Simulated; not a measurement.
# O2S2Ho2Cu2, PBE: a self-consistent calculation at fixed positions

Program: an electronic-structure code (development build), plane waves with its own PAW datasets. The cell is a known structure type with other elements put in, then strained and with its atoms displaced. It was generated, and needn't be a real material.

## Input

Lengths are in Å, energies in eV and positions fractional. Keys for the starting density, mixing and convergence are left out.

```yaml
crystal:
  lattice:
    - [3.747036, -0.002118, 0.015613]
    - [-0.002118, 3.757065, -0.012036]
    - [0.033428, -0.02577, 8.040917]
  atoms:
    - { symbol: O, position: [0.750377, 0.245938, 0.999356] }
    - { symbol: O, position: [0.253065, 0.746481, 0.999215] }
    - { symbol: S, position: [0.248325, 0.252583, 0.672251] }
    - { symbol: S, position: [0.735869, 0.758658, 0.330214] }
    - { symbol: Ho, position: [0.247562, 0.254857, 0.150197], spin: 4.0 }
    - { symbol: Ho, position: [0.758471, 0.74738, 0.849252], spin: 4.0 }
    - { symbol: Cu, position: [0.747807, 0.250432, 0.497098], spin: 1.0 }
    - { symbol: Cu, position: [0.245155, 0.734887, 0.501842], spin: 1.0 }
kpoints:
  mp_grid: { grid: [5, 5, 3], shift: [0.0, 0.5, 0.5] }
magnetization:
  spin_polarized: true
scf:
  occupations: { method: fermi_dirac }
hamiltonian:
  pseudopotentials: { kind: paw }
  xc: pbe
basis:
  ecutwfc: 420
```

## Result

- Free energy: -38837.7853 eV per cell, -4854.7232 eV per atom (its zero depends on the PAW datasets)
- Energy extrapolated to zero smearing: -38837.7581 eV per cell
- Valence electrons: 104
- k-points at the start of the run: 38
- Spin: collinear
- Total spin moment of the cell: about 8.0 μB

Electrons near each atom are the smooth valence density's integral over a sphere (radii in Å: O 0.95, S 1.32, Ho 1.40, Cu 1.40). The spheres may overlap, only waves up to 11 Å⁻¹ are summed, and the values aren't ionic charges. The spin moments are the program's own, from other spheres that don't overlap.

| Atom | Electrons | Spin moment, μB |
|---|---|---|
| O 1 | 5.76 | 0.06 |
| O 2 | 5.76 | 0.06 |
| S 3 | 5.55 | 0.02 |
| S 4 | 5.57 | 0.02 |
| Ho 5 | 18.99 | 3.79 |
| Ho 6 | 19.00 | 3.80 |
| Cu 7 | 18.98 | 0.03 |
| Cu 8 | 18.99 | 0.03 |

Long-wave Fourier components of the smooth valence density, as its integral over the cell times exp(-iG·r), in electrons:

| h k l | d, Å | Re | Im |
|---|---|---|---|
| 0 0 1 | 8.041 | -7.10 | 0.01 |
| 0 0 2 | 4.020 | 28.7 | 0.34 |
| 0 1 0 | 3.757 | -2.13 | -0.07 |
| 1 0 0 | 3.747 | 0.96 | -0.03 |
| 0 1 -1 | 3.412 | 19.5 | 0.05 |
| 1 0 1 | 3.407 | -17.2 | 0.66 |
| 0 1 1 | 3.395 | -17.4 | -0.07 |
| 1 0 -1 | 3.385 | 17.9 | -0.83 |
| 0 1 -2 | 2.754 | 25.7 | -0.41 |
| 1 0 2 | 2.752 | -28.6 | 0.23 |
| 0 1 2 | 2.736 | -28.0 | 0.24 |
| 1 0 -2 | 2.730 | 28.3 | -0.27 |
| 0 0 3 | 2.680 | -38.6 | -0.39 |
| 1 -1 0 | 2.655 | -7.07 | 1.02 |

This state isn't known to be the ground state. An open f shell has many self-consistent states, and a run often ends in a higher one.
